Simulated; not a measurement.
# H4, a composed functional: a self-consistent calculation at fixed positions

Program: an electronic-structure code (development build), plane waves with its own PAW datasets. The cell is a known structure type with other elements put in, at an estimated volume. It was generated, and needn't be a real material.

## Input

Lengths are in Å, energies in eV and positions fractional. Keys for the starting density, mixing and convergence are left out.

```yaml
crystal:
  lattice:
    - [1.064181, 1.843215, 0.0]
    - [-1.064181, 1.843215, 0.0]
    - [0.0, 0.0, 6.892365]
  atoms:
    - { symbol: H, position: [0.0, 0.0, 0.0] }
    - { symbol: H, position: [0.0, 0.0, 0.5] }
    - { symbol: H, position: [0.33333, 0.33334, 0.75] }
    - { symbol: H, position: [0.66666, 0.66667, 0.25] }
kpoints:
  mp_grid: { grid: [9, 9, 3], shift: [0.0, 0.0, 0.0] }
magnetization:
  spin_polarized: false
scf:
  occupations: { method: gaussian, width: 0.0359 }
  lower_state_search: "off"
hamiltonian:
  pseudopotentials: { kind: paw }
  xc: { exchange: r2scan, correlation: pbe }
basis:
  ecutwfc: 500
```

## Result

- Free energy: -56.2524 eV per cell, -14.0631 eV per atom (its zero depends on the PAW datasets)
- Energy extrapolated to zero smearing: -56.2511 eV per cell
- Valence electrons: 4
- k-points at the start of the run: 24
- Spin: not polarised

Electrons near each atom are the smooth valence density's integral over a sphere (radii in Å: H 0.66). The spheres may overlap, only waves up to 11 Å⁻¹ are summed, and the values aren't ionic charges.

| Atom | Electrons |
|---|---|
| H 1 | 0.40 |
| H 2 | 0.40 |
| H 3 | 0.40 |
| H 4 | 0.40 |

Long-wave Fourier components of the smooth valence density, as its integral over the cell times exp(-iG·r), in electrons:

| h k l | d, Å | Re | Im |
|---|---|---|---|
| 0 1 0 | 1.843 | 0.24 | 0.00 |
| 1 0 0 | 1.843 | 0.24 | 0.00 |
| 1 1 0 | 1.843 | 0.24 | 0.00 |
| 0 1 1 | 1.781 | 0.39 | 0.00 |
| 0 1 -1 | 1.781 | -0.39 | 0.00 |
| 1 0 1 | 1.781 | 0.39 | 0.00 |
| 1 0 -1 | 1.781 | -0.39 | 0.00 |
| 1 1 1 | 1.781 | -0.39 | 0.00 |
| 1 1 -1 | 1.781 | 0.39 | 0.00 |
| 0 0 4 | 1.723 | 0.82 | 0.00 |
| 0 1 2 | 1.625 | 0.53 | 0.00 |
| 0 1 -2 | 1.625 | 0.53 | 0.00 |
| 1 0 2 | 1.625 | 0.53 | 0.00 |
| 1 0 -2 | 1.625 | 0.53 | 0.00 |

This state isn't known to be the ground state.
